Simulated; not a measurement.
# CdSnNa2S4, r2SCAN: a self-consistent calculation at fixed positions

Program: an electronic-structure code (development build), plane waves with its own PAW datasets. The cell matches entry 7011307 of the Crystallography Open Database, at 0.981 times its volume per atom.

## Input

Lengths are in Å, energies in eV and positions fractional. Keys for the starting density, mixing and convergence are left out.

```yaml
crystal:
  lattice:
    - [4.612103, 4.68117, 0.0]
    - [4.612103, -4.68117, 0.0]
    - [4.619159, 0.0, -4.646656]
  atoms:
    - { symbol: Cd, position: [0.0054, 0.9946, 0.5] }
    - { symbol: Sn, position: [0.25505, 0.74495, 0.0] }
    - { symbol: Na, position: [0.7966, 0.2034, 0.0] }
    - { symbol: Na, position: [0.5373, 0.4627, 0.5] }
    - { symbol: S, position: [0.6156, 0.8502, 0.9741] }
    - { symbol: S, position: [0.1498, 0.3844, 0.0259] }
    - { symbol: S, position: [0.3335, 0.0803, 0.5618] }
    - { symbol: S, position: [0.9197, 0.6665, 0.4382] }
kpoints:
  mp_grid: { grid: [4, 4, 4], shift: [0.0, 0.0, 0.5] }
magnetization:
  spin_polarized: false
scf:
  occupations: { method: methfessel_paxton, width: 0.1647 }
  lower_state_search: "off"
hamiltonian:
  pseudopotentials: { kind: paw }
  xc: r2scan
basis:
  ecutwfc: 500
```

## Result

- Free energy: -20914.7045 eV per cell, -2614.3381 eV per atom (its zero depends on the PAW datasets)
- Energy extrapolated to zero smearing: -20914.7045 eV per cell
- Valence electrons: 76
- k-points at the start of the run: 20
- Spin: not polarised

Electrons near each atom are the smooth valence density's integral over a sphere (radii in Å: Cd 1.40, Sn 1.40, Na 1.40, S 1.32). The spheres may overlap, only waves up to 11 Å⁻¹ are summed, and the values aren't ionic charges.

| Atom | Electrons |
|---|---|
| Cd 1 | 18.81 |
| Sn 2 | 12.45 |
| Na 3 | 8.21 |
| Na 4 | 8.35 |
| S 5 | 5.42 |
| S 6 | 5.42 |
| S 7 | 5.42 |
| S 8 | 5.42 |

Long-wave Fourier components of the smooth valence density, as its integral over the cell times exp(-iG·r), in electrons:

| h k l | d, Å | Re | Im |
|---|---|---|---|
| 0 1 1 | 5.368 | -8.76 | 7.49 |
| 1 0 1 | 5.368 | -8.76 | -7.49 |
| 0 1 0 | 5.362 | 12.5 | 5.00 |
| 1 0 0 | 5.362 | 12.5 | -5.00 |
| 1 -1 0 | 4.681 | 7.01 | 0.28 |
| 0 0 1 | 4.647 | -5.47 | 0.00 |
| 1 1 1 | 4.612 | -5.51 | 0.00 |
| 1 -1 1 | 3.298 | -34.0 | 20.3 |
| 1 -1 -1 | 3.298 | -34.0 | 20.3 |
| 0 2 1 | 3.285 | -35.4 | 3.41 |
| 2 0 1 | 3.285 | -35.4 | -3.41 |
| 1 1 2 | 3.276 | 25.3 | 0.00 |
| 1 1 0 | 3.271 | 25.3 | 0.00 |
| 1 -2 -1 | 2.817 | -11.8 | -0.91 |

This state isn't known to be the ground state.
